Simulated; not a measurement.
# Y2O4Cu2, r2SCAN +U with spin-orbit coupling: a self-consistent calculation at fixed positions

Program: an electronic-structure code (development build), plane waves with its own PAW datasets. The cell matches entry 1531596 of the Crystallography Open Database, at 1.029 times its volume per atom.

## Input

Lengths are in Å, energies in eV and positions fractional. Keys for the starting density, mixing and convergence are left out.

```yaml
crystal:
  lattice:
    - [1.786342, 3.094031, 0.0]
    - [-1.786342, 3.094031, 0.0]
    - [0.0, 0.0, 11.512507]
  atoms:
    - { symbol: "Y", position: [0.0, 0.0, 0.0] }
    - { symbol: "Y", position: [0.0, 0.0, 0.5] }
    - { symbol: O, position: [0.3333, 0.3334, 0.0905] }
    - { symbol: O, position: [0.6666, 0.6667, 0.5905] }
    - { symbol: O, position: [0.3333, 0.3334, 0.4095] }
    - { symbol: O, position: [0.6667, 0.6667, 0.9095] }
    - { symbol: Cu, position: [0.3333, 0.3334, 0.25], spin: 1, spin_axis: [0.0, 0.0, 1.0] }
    - { symbol: Cu, position: [0.6666, 0.6667, 0.75], spin: 1, spin_axis: [0.0, 0.0, 1.0] }
kpoints:
  mp_grid: { grid: [6, 6, 2], shift: [0.0, 0.0, 0.5] }
magnetization:
  noncollinear: true
  spin_orbit: true
scf:
  occupations: { method: fermi_dirac }
hamiltonian:
  pseudopotentials: { kind: paw_fr }
  xc: r2scan
  hubbard:
    projectors: all-electron-ortho-atomic
    sites: [{ species: Cu, l: d, u_eff: 2.01 }]
basis:
  ecutwfc: 500
```

## Result

- Free energy: -23253.1193 eV per cell, -2906.6399 eV per atom (its zero depends on the PAW datasets)
- Energy extrapolated to zero smearing: -23253.1193 eV per cell
- Valence electrons: 84
- k-points at the start of the run: 72
- Spin: spinor wavefunctions, with every site's spin moment under 0.01 μB

Electrons near each atom are the smooth valence density's integral over a sphere (radii in Å: Y 1.40, O 0.95, Cu 1.40). The spheres may overlap, only waves up to 11 Å⁻¹ are summed, and the values aren't ionic charges.

| Atom | Electrons |
|---|---|
| Y 1 | 8.91 |
| Y 2 | 8.91 |
| O 3 | 5.75 |
| O 4 | 5.75 |
| O 5 | 5.75 |
| O 6 | 5.75 |
| Cu 7 | 18.98 |
| Cu 8 | 18.98 |

Eigenvalues of the Hubbard occupation matrices (spin and orbital together):

- Cu 7 3d: 0.85 0.86 1.00 1.00 1.00 1.00 1.00 1.00 1.00 1.00
- Cu 8 3d: 0.85 0.86 1.00 1.00 1.00 1.00 1.00 1.00 1.00 1.00

Long-wave Fourier components of the smooth valence density, as its integral over the cell times exp(-iG·r), in electrons:

| h k l | d, Å | Re | Im |
|---|---|---|---|
| 0 0 2 | 5.756 | -8.39 | 0.00 |
| 0 1 0 | 3.094 | -13.3 | 0.01 |
| 1 0 0 | 3.094 | -13.3 | -0.01 |
| 1 1 0 | 3.094 | -13.3 | 0.00 |
| 0 1 1 | 2.988 | -33.6 | 0.01 |
| 0 1 -1 | 2.988 | 33.6 | -0.01 |
| 1 0 1 | 2.988 | -33.6 | -0.01 |
| 1 0 -1 | 2.988 | 33.6 | 0.01 |
| 1 1 1 | 2.988 | 33.6 | 0.00 |
| 1 1 -1 | 2.988 | -33.6 | 0.00 |
| 0 0 4 | 2.878 | 27.4 | 0.00 |
| 0 1 2 | 2.725 | 19.7 | 0.00 |
| 0 1 -2 | 2.725 | 19.7 | 0.00 |
| 1 0 2 | 2.725 | 19.7 | 0.01 |

This state isn't known to be the ground state.
